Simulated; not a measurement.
# La4Ni4O12, PBE +U: a self-consistent calculation at fixed positions

Program: an electronic-structure code (development build), plane waves with its own PAW datasets. The cell matches entry 2104129 of the Crystallography Open Database, at 1.030 times its volume per atom.

## Input

Lengths are in Å, energies in eV and positions fractional. Keys for the starting density, mixing and convergence are left out.

```yaml
crystal:
  lattice:
    - [0.0, 3.18075518, 8.8474649]
    - [-2.7546155, -1.59037759, 8.8474649]
    - [2.7546155, -1.59037759, 8.8474649]
  atoms:
    - { symbol: La, position: [0.125, 0.125, 0.125] }
    - { symbol: La, position: [0.625, 0.625, 0.625] }
    - { symbol: La, position: [0.375, 0.375, 0.375] }
    - { symbol: La, position: [0.875, 0.875, 0.875] }
    - { symbol: Ni, position: [0.0, 0.0, 0.0] }
    - { symbol: Ni, position: [0.5, 0.5, 0.5] }
    - { symbol: Ni, position: [0.25, 0.25, 0.25] }
    - { symbol: Ni, position: [0.75, 0.75, 0.75] }
    - { symbol: O, position: [0.125, 0.5749, 0.6751] }
    - { symbol: O, position: [0.625, 0.0749, 0.1751] }
    - { symbol: O, position: [0.1751, 0.625, 0.0749] }
    - { symbol: O, position: [0.6751, 0.125, 0.5749] }
    - { symbol: O, position: [0.0749, 0.1751, 0.625] }
    - { symbol: O, position: [0.5749, 0.6751, 0.125] }
    - { symbol: O, position: [0.375, 0.9251, 0.8249] }
    - { symbol: O, position: [0.875, 0.4251, 0.3249] }
    - { symbol: O, position: [0.3249, 0.875, 0.4251] }
    - { symbol: O, position: [0.8249, 0.375, 0.9251] }
    - { symbol: O, position: [0.4251, 0.3249, 0.875] }
    - { symbol: O, position: [0.9251, 0.8249, 0.375] }
kpoints:
  mp_grid: { grid: [4, 4, 4], shift: [0.5, 0.5, 0.5] }
magnetization:
  spin_polarized: true
scf:
  occupations: { method: fermi_dirac, width: 0.1023 }
hamiltonian:
  pseudopotentials: { kind: paw }
  xc: pbe
  hubbard:
    projectors: all-electron-ortho-atomic
    sites: [{ species: Ni, l: d, u_eff: 6.67 }]
basis:
  ecutwfc: 420
```

## Result

- Free energy: -55172.0622 eV per cell, -2758.6031 eV per atom (its zero depends on the PAW datasets)
- Energy extrapolated to zero smearing: -55172.0009 eV per cell
- Valence electrons: 188
- k-points at the start of the run: 10
- Spin: collinear
- Total spin moment of the cell: about 4.0 μB

Electrons near each atom are the smooth valence density's integral over a sphere (radii in Å: La 1.40, Ni 1.38, O 0.95). The spheres may overlap, only waves up to 11 Å⁻¹ are summed, and the values aren't ionic charges. The spin moments are the program's own, from other spheres that don't overlap.

| Atom | Electrons | Spin moment, μB |
|---|---|---|
| La 1 | 8.12 | 0.01 |
| La 2 | 8.12 | 0.01 |
| La 3 | 8.12 | 0.01 |
| La 4 | 8.12 | 0.01 |
| Ni 5 | 18.37 | 1.37 |
| Ni 6 | 18.37 | 1.37 |
| Ni 7 | 18.37 | 1.37 |
| Ni 8 | 18.37 | 1.37 |
| O 9 | 5.67 | -0.14 |
| O 10 | 5.67 | -0.14 |
| O 11 | 5.67 | -0.14 |
| O 12 | 5.67 | -0.14 |
| O 13 | 5.67 | -0.14 |
| O 14 | 5.67 | -0.14 |
| O 15 | 5.67 | -0.14 |
| O 16 | 5.67 | -0.14 |
| O 17 | 5.67 | -0.14 |
| O 18 | 5.67 | -0.14 |
| O 19 | 5.67 | -0.14 |
| O 20 | 5.67 | -0.14 |

Long-wave Fourier components of the smooth valence density, as its integral over the cell times exp(-iG·r), in electrons:

| h k l | d, Å | Re | Im |
|---|---|---|---|
| 1 1 2 | 3.874 | 54.7 | 0.00 |
| 1 2 1 | 3.874 | 54.7 | 0.00 |
| 2 1 1 | 3.874 | 54.7 | 0.00 |
| 1 0 -1 | 2.755 | 46.5 | 0.00 |
| 1 -1 0 | 2.755 | 46.5 | 0.00 |
| 0 1 -1 | 2.755 | 46.5 | 0.00 |
| 2 3 3 | 2.724 | 49.3 | 0.00 |
| 3 2 3 | 2.724 | 49.3 | 0.00 |
| 3 3 2 | 2.724 | 49.3 | 0.00 |
| 1 2 3 | 2.338 | -17.8 | 0.00 |
| 2 1 3 | 2.338 | 17.8 | 0.00 |
| 1 3 2 | 2.338 | 17.8 | 0.00 |
| 3 1 2 | 2.338 | -17.8 | 0.00 |
| 3 2 1 | 2.338 | 17.8 | 0.00 |

This state isn't known to be the ground state.
